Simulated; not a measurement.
# I, PBE: a self-consistent calculation at fixed positions

Program: an electronic-structure code (development build), plane waves with its own PAW datasets. The system is an isolated atom, molecule or cluster in a periodic box.

## Input

Lengths are in Å, energies in eV and positions fractional. Keys for the starting density, mixing and convergence are left out.

```yaml
crystal:
  lattice:
    - [9.026624, 0.0, 0.0]
    - [0.0, 7.868483, 0.0]
    - [0.0, 0.0, 7.846543]
  atoms:
    - { symbol: I, position: [0.270955, 0.514695, 0.193789] }
kpoints:
  mp_grid: { grid: [1, 1, 1], shift: [0.0, 0.0, 0.0] }
magnetization:
  spin_polarized: false
scf:
  occupations: { method: fermi_dirac }
  lower_state_search: "off"
hamiltonian:
  pseudopotentials: { kind: paw }
  xc: pbe
basis:
  ecutwfc: 420
```

## Result

- Free energy: -7511.6591 eV per cell, -7511.6591 eV per atom (its zero depends on the PAW datasets)
- Energy extrapolated to zero smearing: -7511.5239 eV per cell
- Valence electrons: 17
- k-points at the start of the run: 1
- Spin: not polarised

Electrons near each atom are the smooth valence density's integral over a sphere (radii in Å: I 1.40). The spheres may overlap, only waves up to 11 Å⁻¹ are summed, and the values aren't ionic charges.

| Atom | Electrons |
|---|---|
| I 1 | 14.88 |

Long-wave Fourier components of the smooth valence density, as its integral over the cell times exp(-iG·r), in electrons:

| h k l | d, Å | Re | Im |
|---|---|---|---|
| 1 0 0 | 9.027 | -2.08 | -15.7 |
| 0 1 0 | 7.869 | -15.5 | 1.43 |
| 0 0 1 | 7.846 | 5.37 | -14.6 |
| 1 1 0 | 5.931 | 3.23 | 14.2 |
| 1 -1 0 | 5.931 | 0.57 | 14.5 |
| 1 0 1 | 5.922 | -14.2 | -3.19 |
| 1 0 -1 | 5.922 | 12.9 | -6.77 |
| 0 1 1 | 5.556 | -3.67 | 13.8 |
| 0 1 -1 | 5.556 | -6.14 | -12.9 |
| 1 1 1 | 4.732 | 13.3 | 1.73 |
| 1 1 -1 | 4.732 | -11.2 | 7.31 |
| 1 -1 1 | 4.732 | 12.7 | 4.14 |
| 1 -1 -1 | 4.732 | -12.4 | 5.13 |
| 2 0 0 | 4.513 | -12.7 | 3.42 |

This state isn't known to be the ground state.
